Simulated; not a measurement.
# Os2Sb4, PBE: a self-consistent calculation at fixed positions

Program: an electronic-structure code (development build), plane waves with its own PAW datasets. The cell matches entry 4340967 of the Crystallography Open Database, at 1.000 times its volume per atom.

## Input

Lengths are in Å, energies in eV and positions fractional. Keys for the starting density, mixing and convergence are left out.

```yaml
crystal:
  lattice:
    - [5.93716, 0.0, 0.0]
    - [0.0, 6.69504, 0.0]
    - [0.0, 0.0, 3.203893]
  atoms:
    - { symbol: Os, position: [0.0, 0.0, 0.0] }
    - { symbol: Os, position: [0.5, 0.5, 0.5] }
    - { symbol: Sb, position: [0.18045, 0.35889, 0.0] }
    - { symbol: Sb, position: [0.81955, 0.64111, 0.0] }
    - { symbol: Sb, position: [0.68045, 0.14111, 0.5] }
    - { symbol: Sb, position: [0.31955, 0.85889, 0.5] }
kpoints:
  mp_grid: { grid: [3, 3, 6], shift: [0.5, 0.5, 0.0] }
magnetization:
  spin_polarized: false
scf:
  occupations: { method: fermi_dirac }
  lower_state_search: "off"
hamiltonian:
  pseudopotentials: { kind: paw }
  xc: pbe
basis:
  ecutwfc: 420
```

## Result

- Free energy: -48706.9066 eV per cell, -8117.8178 eV per atom (its zero depends on the PAW datasets)
- Energy extrapolated to zero smearing: -48706.9016 eV per cell
- Valence electrons: 92
- k-points at the start of the run: 16
- Spin: not polarised

Electrons near each atom are the smooth valence density's integral over a sphere (radii in Å: Os 1.40, Sb 1.40). The spheres may overlap, only waves up to 11 Å⁻¹ are summed, and the values aren't ionic charges.

| Atom | Electrons |
|---|---|
| Os 1 | 15.01 |
| Os 2 | 15.01 |
| Sb 3 | 13.30 |
| Sb 4 | 13.30 |
| Sb 5 | 13.30 |
| Sb 6 | 13.30 |

Long-wave Fourier components of the smooth valence density, as its integral over the cell times exp(-iG·r), in electrons:

| h k l | d, Å | Re | Im |
|---|---|---|---|
| 1 1 0 | 4.442 | 12.3 | 0.00 |
| 1 -1 0 | 4.442 | 12.3 | 0.00 |
| 0 2 0 | 3.348 | 12.4 | 0.00 |
| 2 0 0 | 2.969 | -4.57 | 0.00 |
| 1 2 0 | 2.916 | 30.5 | 0.00 |
| 1 -2 0 | 2.916 | -30.5 | 0.00 |
| 0 1 1 | 2.890 | -4.19 | 0.00 |
| 0 1 -1 | 2.890 | -4.19 | 0.00 |
| 1 0 1 | 2.820 | 31.5 | 0.00 |
| 1 0 -1 | 2.820 | 31.5 | 0.00 |
| 2 1 0 | 2.714 | -19.3 | 0.00 |
| 2 -1 0 | 2.714 | 19.3 | 0.00 |
| 1 1 1 | 2.599 | -21.9 | 0.00 |
| 1 1 -1 | 2.599 | -21.9 | 0.00 |

This state isn't known to be the ground state.
